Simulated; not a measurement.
# Cr2F12Mg2, PBE: a self-consistent calculation at fixed positions

Program: an electronic-structure code (development build), plane waves with its own PAW datasets. The cell is strained, with displaced atoms. It was generated, and needn't be a real material.

## Input

Lengths are in Å, energies in eV and positions fractional. Keys for the starting density, mixing and convergence are left out.

```yaml
crystal:
  lattice:
    - [8.026142, 4.611581, -0.018465]
    - [-2.668304, 4.599324, 0.127034]
    - [-0.066142, -2.97817, 4.190357]
  atoms:
    - { symbol: Cr, position: [0.007139, 0.000433, 0.960817] }
    - { symbol: Cr, position: [0.497379, 0.438412, 0.978438] }
    - { symbol: F, position: [0.147685, 0.816833, 0.791128] }
    - { symbol: F, position: [0.653471, 0.273511, 0.767314] }
    - { symbol: F, position: [0.450684, 0.703102, 0.776796] }
    - { symbol: F, position: [0.94726, 0.191804, 0.757779] }
    - { symbol: F, position: [0.333432, 0.170975, 0.782452] }
    - { symbol: F, position: [0.826277, 0.683265, 0.727833] }
    - { symbol: F, position: [0.368376, 0.747516, 0.227401] }
    - { symbol: F, position: [0.876001, 0.236534, 0.227503] }
    - { symbol: F, position: [0.058372, 0.8109, 0.219157] }
    - { symbol: F, position: [0.563801, 0.341155, 0.26224] }
    - { symbol: F, position: [0.179542, 0.358574, 0.265425] }
    - { symbol: F, position: [0.68562, 0.797069, 0.242907] }
    - { symbol: Mg, position: [0.250784, 0.747976, 0.511178] }
    - { symbol: Mg, position: [0.742061, 0.332827, 0.51753] }
kpoints:
  mp_grid: { grid: [2, 4, 4], shift: [0.5, 0.0, 0.0] }
magnetization:
  spin_polarized: false
scf:
  occupations: { method: fermi_dirac }
  lower_state_search: "off"
hamiltonian:
  pseudopotentials: { kind: paw }
  xc: pbe
basis:
  ecutwfc: 420
```

## Result

- Free energy: -20309.8691 eV per cell, -1269.3668 eV per atom (its zero depends on the PAW datasets)
- Energy extrapolated to zero smearing: -20309.5112 eV per cell
- Valence electrons: 132
- k-points at the start of the run: 16
- Spin: not polarised

Electrons near each atom are the smooth valence density's integral over a sphere (radii in Å: Cr 1.40, F 0.96, Mg 1.40). The spheres may overlap, only waves up to 11 Å⁻¹ are summed, and the values aren't ionic charges.

| Atom | Electrons |
|---|---|
| Cr 1 | 14.13 |
| Cr 2 | 14.25 |
| F 3 | 6.74 |
| F 4 | 6.69 |
| F 5 | 6.66 |
| F 6 | 6.69 |
| F 7 | 6.74 |
| F 8 | 6.77 |
| F 9 | 6.64 |
| F 10 | 6.65 |
| F 11 | 6.66 |
| F 12 | 6.80 |
| F 13 | 6.71 |
| F 14 | 6.60 |
| Mg 15 | 10.11 |
| Mg 16 | 10.72 |

Long-wave Fourier components of the smooth valence density, as its integral over the cell times exp(-iG·r), in electrons:

| h k l | d, Å | Re | Im |
|---|---|---|---|
| 1 0 0 | 8.689 | -0.08 | -0.23 |
| 0 1 0 | 4.608 | -3.68 | -1.27 |
| 1 0 -1 | 4.472 | 1.00 | -3.79 |
| 0 1 -1 | 4.407 | 4.54 | -9.29 |
| 1 -1 0 | 4.404 | 6.08 | -9.49 |
| 2 0 0 | 4.345 | 5.29 | -0.74 |
| 1 1 -1 | 4.271 | 4.21 | 0.39 |
| 0 0 1 | 4.247 | 11.5 | 5.05 |
| 1 1 0 | 3.804 | 47.0 | -4.35 |
| 2 0 -1 | 3.752 | 47.0 | -1.09 |
| 1 -1 1 | 3.660 | 44.7 | 1.26 |
| 2 -1 0 | 3.481 | 5.19 | 6.68 |
| 2 1 -1 | 3.437 | -2.53 | -2.76 |
| 1 0 1 | 3.383 | -0.47 | -2.54 |

This state isn't known to be the ground state.
